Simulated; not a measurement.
# Ba2Si2O6Co, PBE: a self-consistent calculation at fixed positions

Program: an electronic-structure code (development build), plane waves with its own PAW datasets. The cell is a known structure type with other elements put in, at an estimated volume. It was generated, and needn't be a real material.

## Input

Lengths are in Å, energies in eV and positions fractional. Keys for the starting density, mixing and convergence are left out.

```yaml
crystal:
  lattice:
    - [2.728278, 4.725513, 0.0]
    - [-2.728278, 4.725513, 0.0]
    - [0.0, -3.150342, 5.623705]
  atoms:
    - { symbol: Ba, position: [0.22414, 0.22414, 0.67242] }
    - { symbol: Ba, position: [0.77586, 0.77586, 0.32758] }
    - { symbol: Si, position: [0.4099, 0.4099, 0.2297] }
    - { symbol: Si, position: [0.5901, 0.5901, 0.7703] }
    - { symbol: O, position: [0.2606, 0.7083, 0.2295] }
    - { symbol: O, position: [0.2606, 0.2606, 0.2295] }
    - { symbol: O, position: [0.7083, 0.2606, 0.2295] }
    - { symbol: O, position: [0.7394, 0.2917, 0.7705] }
    - { symbol: O, position: [0.2917, 0.7394, 0.7705] }
    - { symbol: O, position: [0.7394, 0.7394, 0.7705] }
    - { symbol: Co, position: [0.0, 0.0, 0.0], spin: 3.0 }
kpoints:
  mp_grid: { grid: [4, 4, 3], shift: [0.0, 0.0, 0.5] }
magnetization:
  spin_polarized: true
scf:
  occupations: { method: fermi_dirac }
hamiltonian:
  pseudopotentials: { kind: paw }
  xc: pbe
basis:
  ecutwfc: 420
```

## Result

- Free energy: -21701.8708 eV per cell, -1972.8973 eV per atom (its zero depends on the PAW datasets)
- Energy extrapolated to zero smearing: -21701.8216 eV per cell
- Valence electrons: 81
- k-points at the start of the run: 17
- Spin: collinear
- Total spin moment of the cell: about 1.6 μB

Electrons near each atom are the smooth valence density's integral over a sphere (radii in Å: Ba 1.40, Si 1.40, O 0.95, Co 1.39). The spheres may overlap, only waves up to 11 Å⁻¹ are summed, and the values aren't ionic charges. The spin moments are the program's own, from other spheres that don't overlap.

| Atom | Electrons | Spin moment, μB |
|---|---|---|
| Ba 1 | 7.42 | -0.02 |
| Ba 2 | 7.42 | -0.02 |
| Si 3 | 9.93 | 0.00 |
| Si 4 | 9.93 | 0.00 |
| O 5 | 5.99 | 0.01 |
| O 6 | 5.99 | 0.01 |
| O 7 | 5.99 | 0.01 |
| O 8 | 5.99 | 0.01 |
| O 9 | 5.99 | 0.01 |
| O 10 | 5.99 | 0.01 |
| Co 11 | 16.45 | 1.90 |

Long-wave Fourier components of the smooth valence density, as its integral over the cell times exp(-iG·r), in electrons:

| h k l | d, Å | Re | Im |
|---|---|---|---|
| 0 0 1 | 5.624 | 13.8 | 0.00 |
| 0 1 0 | 4.550 | 8.67 | 0.00 |
| 1 0 0 | 4.550 | 8.67 | 0.00 |
| 1 1 -1 | 4.550 | 8.67 | 0.00 |
| 0 1 -1 | 4.123 | 16.0 | 0.00 |
| 1 0 -1 | 4.123 | 16.0 | 0.00 |
| 1 1 0 | 4.123 | 16.0 | 0.00 |
| 0 1 1 | 3.147 | 7.42 | 0.00 |
| 1 0 1 | 3.147 | 7.42 | 0.00 |
| 1 1 -2 | 3.147 | 7.42 | 0.00 |
| 0 0 2 | 2.812 | -18.2 | 0.00 |
| 1 1 1 | 2.746 | 23.3 | 0.00 |
| 0 1 -2 | 2.746 | 23.3 | 0.00 |
| 1 0 -2 | 2.746 | 23.3 | 0.00 |

This state isn't known to be the ground state.
